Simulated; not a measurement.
# Br8Tl2PdHg2, r2SCAN: a self-consistent calculation at fixed positions

Program: an electronic-structure code (development build), plane waves with its own PAW datasets. The cell is a known structure type with other elements put in, then strained and with its atoms displaced. It was generated, and needn't be a real material.

## Input

Lengths are in Å, energies in eV and positions fractional. Keys for the starting density, mixing and convergence are left out.

```yaml
crystal:
  lattice:
    - [5.888198, 3.298154, -0.151866]
    - [6.115465, -3.68182, -0.020669]
    - [3.549595, 0.070471, -9.054587]
  atoms:
    - { symbol: Br, position: [0.830096, 0.958941, 0.705275] }
    - { symbol: Br, position: [0.060832, 0.126286, 0.316978] }
    - { symbol: Tl, position: [0.41887, 0.384876, 0.839177] }
    - { symbol: Tl, position: [0.607949, 0.632759, 0.123981] }
    - { symbol: Pd, position: [0.041457, 0.960566, 0.022752] }
    - { symbol: Br, position: [0.323856, 0.333421, 0.471498] }
    - { symbol: Br, position: [0.626642, 0.668432, 0.518851] }
    - { symbol: Hg, position: [0.150692, 0.135353, 0.597777] }
    - { symbol: Hg, position: [0.89408, 0.852671, 0.394868] }
    - { symbol: Br, position: [0.866651, 0.403109, 0.887911] }
    - { symbol: Br, position: [0.657818, 0.07291, 0.13154] }
    - { symbol: Br, position: [0.105174, 0.596175, 0.151614] }
    - { symbol: Br, position: [0.362826, 0.878681, 0.854844] }
kpoints:
  mp_grid: { grid: [3, 3, 2], shift: [0.0, 0.0, 0.0] }
magnetization:
  spin_polarized: false
scf:
  occupations: { method: fermi_dirac }
  lower_state_search: "off"
hamiltonian:
  pseudopotentials: { kind: paw }
  xc: r2scan
basis:
  ecutwfc: 500
```

## Result

- Free energy: -79906.6045 eV per cell, -6146.6619 eV per atom (its zero depends on the PAW datasets)
- Energy extrapolated to zero smearing: -79906.6037 eV per cell
- Valence electrons: 140
- k-points at the start of the run: 10
- Spin: not polarised

Electrons near each atom are the smooth valence density's integral over a sphere (radii in Å: Br 1.40, Tl 1.40, Pd 1.40, Hg 1.40). The spheres may overlap, only waves up to 11 Å⁻¹ are summed, and the values aren't ionic charges.

| Atom | Electrons |
|---|---|
| Br 1 | 6.04 |
| Br 2 | 6.09 |
| Tl 3 | 11.12 |
| Tl 4 | 11.18 |
| Pd 5 | 17.68 |
| Br 6 | 6.53 |
| Br 7 | 6.08 |
| Hg 8 | 18.78 |
| Hg 9 | 18.49 |
| Br 10 | 6.09 |
| Br 11 | 6.29 |
| Br 12 | 6.14 |
| Br 13 | 6.42 |

Long-wave Fourier components of the smooth valence density, as its integral over the cell times exp(-iG·r), in electrons:

| h k l | d, Å | Re | Im |
|---|---|---|---|
| 0 0 1 | 8.997 | 1.25 | -2.18 |
| 0 1 0 | 6.107 | 26.0 | 4.45 |
| 1 1 1 | 5.806 | 35.1 | -2.13 |
| 1 0 0 | 5.710 | 24.2 | -2.85 |
| 1 1 0 | 5.545 | 11.7 | -1.03 |
| 0 1 1 | 5.518 | 11.7 | 4.83 |
| 1 0 1 | 5.412 | 6.32 | -7.25 |
| 0 1 -1 | 4.688 | -28.9 | 7.81 |
| 0 0 2 | 4.499 | 18.7 | -3.01 |
| 1 1 2 | 4.406 | -20.1 | -5.61 |
| 1 0 -1 | 4.389 | -24.3 | 11.8 |
| 1 1 -1 | 4.079 | 9.62 | -0.85 |
| 1 0 2 | 4.006 | 7.44 | -3.56 |
| 0 1 2 | 3.966 | 6.61 | -1.11 |

This state isn't known to be the ground state.
